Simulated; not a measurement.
# Al2N2Br2, r2SCAN: a self-consistent calculation at fixed positions

Program: an electronic-structure code (development build), plane waves with its own PAW datasets. The cell is a known structure type with other elements put in, at an estimated volume. It was generated, and needn't be a real material.

## Input

Lengths are in Å, energies in eV and positions fractional. Keys for the starting density, mixing and convergence are left out.

```yaml
crystal:
  lattice:
    - [3.799404, 0.0, 0.0]
    - [0.0, 3.788908, 0.0]
    - [0.0, 0.0, 8.050117]
  atoms:
    - { symbol: Al, position: [0.0, 0.5, 0.07] }
    - { symbol: Al, position: [0.5, 0.0, 0.93] }
    - { symbol: "N", position: [0.0, 0.0, 0.94] }
    - { symbol: "N", position: [0.5, 0.5, 0.06] }
    - { symbol: Br, position: [0.0, 0.0, 0.3] }
    - { symbol: Br, position: [0.5, 0.5, 0.7] }
kpoints:
  mp_grid: { grid: [5, 5, 3], shift: [0.0, 0.5, 0.5] }
magnetization:
  spin_polarized: false
scf:
  occupations: { method: cold, width: 0.0401 }
  lower_state_search: "off"
hamiltonian:
  pseudopotentials: { kind: paw }
  xc: r2scan
basis:
  ecutwfc: 500
```

## Result

- Free energy: -7439.0860 eV per cell, -1239.8477 eV per atom (its zero depends on the PAW datasets)
- Energy extrapolated to zero smearing: -7439.0849 eV per cell
- Valence electrons: 30
- k-points at the start of the run: 18
- Spin: not polarised

Electrons near each atom are the smooth valence density's integral over a sphere (radii in Å: Al 1.40, N 1.02, Br 1.40). The spheres may overlap, only waves up to 11 Å⁻¹ are summed, and the values aren't ionic charges.

| Atom | Electrons |
|---|---|
| Al 1 | 2.77 |
| Al 2 | 2.77 |
| N 3 | 4.91 |
| N 4 | 4.91 |
| Br 5 | 6.03 |
| Br 6 | 6.03 |

Long-wave Fourier components of the smooth valence density, as its integral over the cell times exp(-iG·r), in electrons:

| h k l | d, Å | Re | Im |
|---|---|---|---|
| 0 0 1 | 8.050 | 9.22 | 0.00 |
| 0 0 2 | 4.025 | 0.45 | 0.00 |
| 1 0 1 | 3.436 | 0.00 | -4.37 |
| 1 0 -1 | 3.436 | 0.00 | 4.37 |
| 0 1 1 | 3.428 | 0.00 | -3.36 |
| 0 1 -1 | 3.428 | 0.00 | 3.36 |
| 1 0 2 | 2.763 | 0.00 | 6.74 |
| 1 0 -2 | 2.763 | 0.00 | -6.74 |
| 0 1 2 | 2.759 | 0.00 | 7.66 |
| 0 1 -2 | 2.759 | 0.00 | -7.66 |
| 0 0 3 | 2.683 | 6.63 | 0.00 |
| 1 1 0 | 2.683 | 10.3 | 0.00 |
| 1 -1 0 | 2.683 | 10.3 | 0.00 |
| 1 1 1 | 2.545 | 4.12 | 0.00 |

This state isn't known to be the ground state.
